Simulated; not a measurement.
# Rb2O7N2F2, PBEsol: a self-consistent calculation at fixed positions

Program: an electronic-structure code (development build), plane waves with its own PAW datasets. The cell is a known structure type with other elements put in, at an estimated volume. It was generated, and needn't be a real material.

## Input

Lengths are in Å, energies in eV and positions fractional. Keys for the starting density, mixing and convergence are left out.

```yaml
crystal:
  lattice:
    - [-5.490235, 0.0, 0.0]
    - [0.0, 0.0, 5.211601]
    - [0.0, 7.99411, 2.605801]
  atoms:
    - { symbol: Rb, position: [0.0, 0.11948, 0.75804] }
    - { symbol: Rb, position: [0.0, 0.87752, 0.24196] }
    - { symbol: O, position: [0.5, 0.2883, 0.7654] }
    - { symbol: O, position: [0.5, 0.0537, 0.2346] }
    - { symbol: O, position: [0.2881, 0.6774, 0.6252] }
    - { symbol: O, position: [0.7119, 0.3026, 0.3748] }
    - { symbol: O, position: [0.7119, 0.6774, 0.6252] }
    - { symbol: O, position: [0.2881, 0.3026, 0.3748] }
    - { symbol: "N", position: [0.5, 0.5503, 0.6754] }
    - { symbol: "N", position: [0.5, 0.2257, 0.3246] }
    - { symbol: F, position: [0.746, 0.768, 0.0] }
    - { symbol: F, position: [0.254, 0.768, 0.0] }
    - { symbol: O, position: [0.0, 0.282, 0.0] }
kpoints:
  mp_grid: { grid: [4, 4, 3], shift: [0.0, 0.0, 0.0] }
magnetization:
  spin_polarized: false
scf:
  occupations: { method: fermi_dirac }
  lower_state_search: "off"
hamiltonian:
  pseudopotentials: { kind: paw }
  xc: pbesol
basis:
  ecutwfc: 420
```

## Result

- Free energy: -12698.9387 eV per cell, -976.8414 eV per atom (its zero depends on the PAW datasets)
- Energy extrapolated to zero smearing: -12698.6168 eV per cell
- Valence electrons: 84
- k-points at the start of the run: 21
- Spin: not polarised

Electrons near each atom are the smooth valence density's integral over a sphere (radii in Å: Rb 1.40, O 0.95, N 1.02, F 0.96). The spheres may overlap, only waves up to 11 Å⁻¹ are summed, and the values aren't ionic charges.

| Atom | Electrons |
|---|---|
| Rb 1 | 7.51 |
| Rb 2 | 7.51 |
| O 3 | 5.67 |
| O 4 | 5.67 |
| O 5 | 5.68 |
| O 6 | 5.68 |
| O 7 | 5.68 |
| O 8 | 5.68 |
| N 9 | 5.89 |
| N 10 | 5.89 |
| F 11 | 6.45 |
| F 12 | 6.45 |
| O 13 | 5.15 |

Long-wave Fourier components of the smooth valence density, as its integral over the cell times exp(-iG·r), in electrons:

| h k l | d, Å | Re | Im |
|---|---|---|---|
| 0 0 1 | 7.994 | 1.09 | 0.00 |
| 1 0 0 | 5.490 | -5.57 | 0.00 |
| 0 1 0 | 4.955 | 2.20 | -2.45 |
| 0 1 1 | 4.955 | 2.20 | -2.45 |
| 1 0 1 | 4.526 | 11.4 | 0.00 |
| 1 0 -1 | 4.526 | 11.4 | 0.00 |
| 0 0 2 | 3.997 | -8.02 | 0.00 |
| 0 1 2 | 3.726 | 13.8 | 17.7 |
| 0 1 -1 | 3.726 | 13.8 | 17.7 |
| 1 1 0 | 3.678 | 7.59 | 3.76 |
| 1 -1 0 | 3.678 | 7.59 | -3.76 |
| 1 1 1 | 3.678 | 7.59 | 3.76 |
| 1 -1 -1 | 3.678 | 7.59 | -3.76 |
| 1 0 2 | 3.231 | 7.49 | 0.00 |

This state isn't known to be the ground state.
